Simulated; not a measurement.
# Cl8Ag2Au2, PBE: a self-consistent calculation at fixed positions

Program: an electronic-structure code (development build), plane waves with its own PAW datasets. The cell is a slab in vacuum. It was generated, and needn't be a real material.

## Input

Lengths are in Å, energies in eV and positions fractional. Keys for the starting density, mixing and convergence are left out.

```yaml
crystal:
  lattice:
    - [6.906436, 0.0, 0.0]
    - [0.902099, 11.095372, 0.0]
    - [0.0, 0.0, 19.92534477]
  atoms:
    - { symbol: Cl, position: [0.087535, 0.139309, 0.42659237] }
    - { symbol: Cl, position: [0.233867, 0.296813, 0.57340763] }
    - { symbol: Cl, position: [0.80732, 0.844068, 0.45130884] }
    - { symbol: Cl, position: [0.55201, 0.612211, 0.50221874] }
    - { symbol: Cl, position: [0.167937, 0.853876, 0.5686571] }
    - { symbol: Cl, position: [0.083907, 0.561198, 0.53020098] }
    - { symbol: Cl, position: [0.584461, 0.054347, 0.50569241] }
    - { symbol: Cl, position: [0.696878, 0.37717, 0.56390777] }
    - { symbol: Ag, position: [0.218138, 0.726245, 0.45296305] }
    - { symbol: Ag, position: [0.685291, 0.246805, 0.43467597] }
    - { symbol: Au, position: [0.861512, 0.955983, 0.54819904] }
    - { symbol: Au, position: [0.364296, 0.460283, 0.54150467] }
kpoints:
  mp_grid: { grid: [3, 2, 1], shift: [0.0, 0.5, 0.0] }
magnetization:
  spin_polarized: false
scf:
  occupations: { method: cold, width: 0.0228 }
  lower_state_search: "off"
hamiltonian:
  pseudopotentials: { kind: paw }
  xc: pbe
efield:
  axis: 3
  dipole_correction: true
  amplitude: 0.225
basis:
  ecutwfc: 420
```

## Result

- Free energy: -50115.7820 eV per cell, -4176.3152 eV per atom (its zero depends on the PAW datasets)
- Energy extrapolated to zero smearing: -50115.7833 eV per cell
- Valence electrons: 132
- k-points at the start of the run: 3
- Spin: not polarised

Electrons near each atom are the smooth valence density's integral over a sphere (radii in Å: Cl 1.28, Ag 1.40, Au 1.40). The spheres may overlap, only waves up to 11 Å⁻¹ are summed, and the values aren't ionic charges.

| Atom | Electrons |
|---|---|
| Cl 1 | 6.04 |
| Cl 2 | 6.25 |
| Cl 3 | 6.12 |
| Cl 4 | 6.18 |
| Cl 5 | 6.17 |
| Cl 6 | 6.31 |
| Cl 7 | 6.18 |
| Cl 8 | 6.10 |
| Ag 9 | 17.80 |
| Ag 10 | 17.71 |
| Au 11 | 17.76 |
| Au 12 | 18.10 |

Long-wave Fourier components of the smooth valence density, as its integral over the cell times exp(-iG·r), in electrons:

| h k l | d, Å | Re | Im |
|---|---|---|---|
| 0 0 1 | 19.925 | -123 | 2.58 |
| 0 1 0 | 11.095 | -2.06 | -0.60 |
| 0 0 2 | 9.963 | 99.4 | -4.78 |
| 0 1 1 | 9.694 | 1.45 | -4.72 |
| 0 1 -1 | 9.694 | 3.48 | 2.99 |
| 0 1 2 | 7.413 | -2.15 | 11.4 |
| 0 1 -2 | 7.413 | -4.85 | -2.09 |
| 1 0 0 | 6.884 | -0.20 | -2.19 |
| 0 0 3 | 6.642 | -66.2 | 6.37 |
| 1 0 1 | 6.506 | 5.06 | 2.52 |
| 1 0 -1 | 6.506 | -3.32 | 1.63 |
| 1 1 0 | 6.074 | 43.8 | 43.0 |
| 1 1 1 | 5.810 | -45.8 | -46.0 |
| 1 1 -1 | 5.810 | -35.6 | -36.1 |

This state isn't known to be the ground state.
